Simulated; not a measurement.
# TiS2Li, r2SCANh: a self-consistent calculation at fixed positions

Program: an electronic-structure code (development build), plane waves with its own PAW datasets. The cell is strained, with displaced atoms. It was generated, and needn't be a real material.

## Input

Lengths are in Å, energies in eV and positions fractional. Keys for the starting density, mixing and convergence are left out.

```yaml
crystal:
  lattice:
    - [1.658636, 2.856679, 0.016067]
    - [-1.654952, 2.854551, 0.018874]
    - [-0.005021, 0.036088, 6.128279]
  atoms:
    - { symbol: Ti, position: [0.990542, 0.966816, 0.991768], spin: 1.0 }
    - { symbol: S, position: [0.365412, 0.314096, 0.267838], spin: 0.0 }
    - { symbol: S, position: [0.677902, 0.67774, 0.759729], spin: 0.0 }
    - { symbol: Li, position: [0.998131, 0.990314, 0.499181], spin: 0.0 }
kpoints:
  mp_grid: { grid: [4, 4, 2], shift: [0, 0, 0] }
magnetization:
  spin_polarized: true
scf:
  occupations: { method: fermi_dirac }
hamiltonian:
  pseudopotentials: { kind: paw }
  xc: r2scanh
basis:
  ecutwfc: 500
```

## Result

The hybrid ran on the mesh above. Its free energy and density were then corrected to a 6×6×3 mesh, by adding the change that an r2SCAN run showed between the two meshes.

- Free energy: -4526.3167 eV per cell, -1131.5792 eV per atom (its zero depends on the PAW datasets)
- Valence electrons: 27
- k-points at the start of the run: 20
- Spin: collinear
- Total spin moment of the cell: about 0.1 μB

Electrons near each atom are the smooth valence density's integral over a sphere (radii in Å: Ti 1.40, S 1.32, Li 1.40). The spheres may overlap, only waves up to 11 Å⁻¹ are summed, and the values aren't ionic charges. The spin moments are the program's own, from other spheres that don't overlap.

| Atom | Electrons | Spin moment, μB |
|---|---|---|
| Ti 1 | 11.09 | 0.08 |
| S 2 | 5.49 | -0.01 |
| S 3 | 5.63 | 0.00 |
| Li 4 | 3.20 | 0.00 |

Long-wave Fourier components of the smooth valence density, as the integral over the cell of the density times exp(-iG·r), in electrons:

| h k l | d, Å | Re | Im |
|---|---|---|---|
| 0 0 1 | 6.128 | 7.52 | 0.51 |
| 0 0 2 | 3.064 | 3.67 | 1.79 |
| 1 0 0 | 2.868 | 6.09 | 0.83 |
| 0 1 0 | 2.865 | 6.63 | 1.52 |
| 1 1 0 | 2.856 | 5.98 | 2.28 |
| 0 1 1 | 2.602 | 0.85 | 1.78 |
| 1 0 1 | 2.602 | 1.43 | 1.43 |
| 1 1 1 | 2.600 | 7.71 | 1.21 |
| 1 0 -1 | 2.593 | 8.00 | -0.12 |
| 0 1 -1 | 2.587 | 8.17 | 1.31 |
| 1 1 -1 | 2.576 | 1.21 | 1.36 |
| 1 1 2 | 2.102 | 7.21 | 1.68 |
| 0 1 2 | 2.100 | 7.20 | 1.53 |
| 1 0 2 | 2.099 | 7.60 | 0.50 |

This state isn't known to be the ground state. The atoms' spin moments are those before the correction to the finer mesh. A hybrid can settle in a wrong state on a partly filled d or f shell, so these values are doubtful.
